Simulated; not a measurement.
# Mn2Sr2H4, r2SCAN: a self-consistent calculation at fixed positions

Program: an electronic-structure code (development build), plane waves with its own PAW datasets. The cell is a known structure type with other elements put in, then strained and with its atoms displaced. It was generated, and needn't be a real material.

## Input

Lengths are in Å, energies in eV and positions fractional. Keys for the starting density, mixing and convergence are left out.

```yaml
crystal:
  lattice:
    - [-0.002663, 3.624691, 0.0009]
    - [3.676265, -0.002663, -0.004898]
    - [1.849169, 1.80874, -9.29614]
  atoms:
    - { symbol: Mn, position: [0.677528, 0.228339, 0.505209] }
    - { symbol: Mn, position: [0.212371, 0.726653, 0.48532] }
    - { symbol: Sr, position: [0.116161, 0.111414, 0.780544] }
    - { symbol: Sr, position: [0.846688, 0.930908, 0.234746] }
    - { symbol: H, position: [0.414881, 0.325158, 0.35656] }
    - { symbol: H, position: [0.651334, 0.681379, 0.642407] }
    - { symbol: H, position: [0.491671, 0.962678, 0.019467] }
    - { symbol: H, position: [0.977418, 0.420394, 0.010779] }
kpoints:
  mp_grid: { grid: [5, 5, 2], shift: [0.5, 0.0, 0.0] }
magnetization:
  spin_polarized: false
scf:
  occupations: { method: fermi_dirac, width: 0.0305 }
  lower_state_search: "off"
hamiltonian:
  pseudopotentials: { kind: paw }
  xc: r2scan
basis:
  ecutwfc: 500
```

## Result

- Free energy: -14977.5844 eV per cell, -1872.1981 eV per atom (its zero depends on the PAW datasets)
- Energy extrapolated to zero smearing: -14977.5725 eV per cell
- Valence electrons: 54
- k-points at the start of the run: 26
- Spin: not polarised

Electrons near each atom are the smooth valence density's integral over a sphere (radii in Å: Mn 1.40, Sr 1.40, H 0.66). The spheres may overlap, only waves up to 11 Å⁻¹ are summed, and the values aren't ionic charges.

| Atom | Electrons |
|---|---|
| Mn 1 | 14.49 |
| Mn 2 | 14.40 |
| Sr 3 | 8.04 |
| Sr 4 | 8.12 |
| H 5 | 0.62 |
| H 6 | 0.56 |
| H 7 | 0.58 |
| H 8 | 0.59 |

Long-wave Fourier components of the smooth valence density, as its integral over the cell times exp(-iG·r), in electrons:

| h k l | d, Å | Re | Im |
|---|---|---|---|
| 0 0 1 | 9.294 | -25.3 | -1.21 |
| 0 0 2 | 4.647 | 13.9 | 2.37 |
| 0 1 1 | 3.608 | 8.20 | -1.32 |
| 0 1 0 | 3.605 | 8.71 | -1.47 |
| 1 0 0 | 3.558 | 3.82 | 0.32 |
| 1 0 1 | 3.557 | 10.2 | 1.19 |
| 0 1 2 | 3.165 | -7.78 | 0.54 |
| 0 1 -1 | 3.158 | -3.94 | 0.06 |
| 1 0 -1 | 3.129 | -1.48 | -0.16 |
| 1 0 2 | 3.128 | -2.80 | -0.06 |
| 0 0 3 | 3.098 | -21.5 | -1.75 |
| 0 1 3 | 2.618 | -3.66 | 2.33 |
| 0 1 -2 | 2.611 | -6.11 | 0.36 |
| 1 0 -2 | 2.596 | -11.0 | -2.56 |

This state isn't known to be the ground state.
